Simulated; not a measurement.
# Zn2C2O6, a composed functional: a self-consistent calculation at fixed positions

Program: an electronic-structure code (development build), plane waves with its own PAW datasets. The cell is strained, with displaced atoms. It was generated, and needn't be a real material. It carries a charge of +2 e.

## Input

Lengths are in Å, energies in eV and positions fractional. Keys for the starting density, mixing and convergence are left out.

```yaml
crystal:
  lattice:
    - [4.732037, -0.125261, -0.076082]
    - [-2.474498, 4.053942, 0.117999]
    - [-2.484074, 1.49245, 5.057927]
  atoms:
    - { symbol: Zn, position: [0.022121, 0.006303, 0.006] }
    - { symbol: Zn, position: [0.488507, 0.495534, 0.502814] }
    - { symbol: C, position: [0.250629, 0.736348, 0.757723] }
    - { symbol: C, position: [0.743775, 0.227367, 0.264213] }
    - { symbol: O, position: [0.525514, 0.751049, 0.760558] }
    - { symbol: O, position: [0.254399, 0.029782, 0.752741] }
    - { symbol: O, position: [0.974741, 0.462785, 0.759602] }
    - { symbol: O, position: [0.48962, 0.259246, 0.253027] }
    - { symbol: O, position: [0.764525, 0.973501, 0.261235] }
    - { symbol: O, position: [0.023666, 0.526336, 0.243486] }
kpoints:
  mp_grid: { grid: [5, 5, 4], shift: [0.5, 0.0, 0.5] }
magnetization:
  spin_polarized: false
scf:
  occupations: { method: fermi_dirac, width: 0.022 }
  lower_state_search: "off"
hamiltonian:
  pseudopotentials: { kind: paw }
  xc: { exchange: slater, correlation: lyp }
total_charge: 2
basis:
  ecutwfc: 420
```

## Result

- Free energy: -10203.0640 eV per cell, -1020.3064 eV per atom (its zero depends on the PAW datasets)
- Energy extrapolated to zero smearing: -10203.0601 eV per cell
- Valence electrons: 66
- k-points at the start of the run: 50
- Spin: not polarised

Electrons near each atom are the smooth valence density's integral over a sphere (radii in Å: Zn 1.40, C 1.06, O 0.95). The spheres may overlap, only waves up to 11 Å⁻¹ are summed, and the values aren't ionic charges.

| Atom | Electrons |
|---|---|
| Zn 1 | 11.27 |
| Zn 2 | 11.22 |
| C 3 | 5.82 |
| C 4 | 5.89 |
| O 5 | 5.80 |
| O 6 | 5.67 |
| O 7 | 5.85 |
| O 8 | 5.81 |
| O 9 | 5.79 |
| O 10 | 5.74 |

Long-wave Fourier components of the smooth valence density, as the integral over the cell of the density times exp(-iG·r), in electrons:

| h k l | d, Å | Re | Im |
|---|---|---|---|
| 0 0 1 | 4.988 | 0.39 | -0.19 |
| 1 -1 -1 | 4.059 | 0.12 | -0.84 |
| 1 0 0 | 3.834 | 0.08 | -1.46 |
| 0 1 0 | 3.814 | -0.07 | -1.04 |
| 0 1 1 | 3.575 | 6.64 | -0.15 |
| 1 -1 0 | 3.566 | 7.07 | 0.11 |
| 1 0 -1 | 3.519 | 6.52 | -0.32 |
| 1 -1 -2 | 2.850 | 26.1 | 0.38 |
| 1 0 1 | 2.715 | 25.1 | -1.83 |
| 0 1 -1 | 2.676 | 23.3 | 0.93 |
| 0 0 2 | 2.494 | -10.6 | 1.06 |
| 0 1 2 | 2.439 | -0.11 | 0.04 |
| 1 0 -2 | 2.398 | 0.60 | -1.15 |
| 1 -1 1 | 2.377 | -0.85 | -1.44 |

This state isn't known to be the ground state.
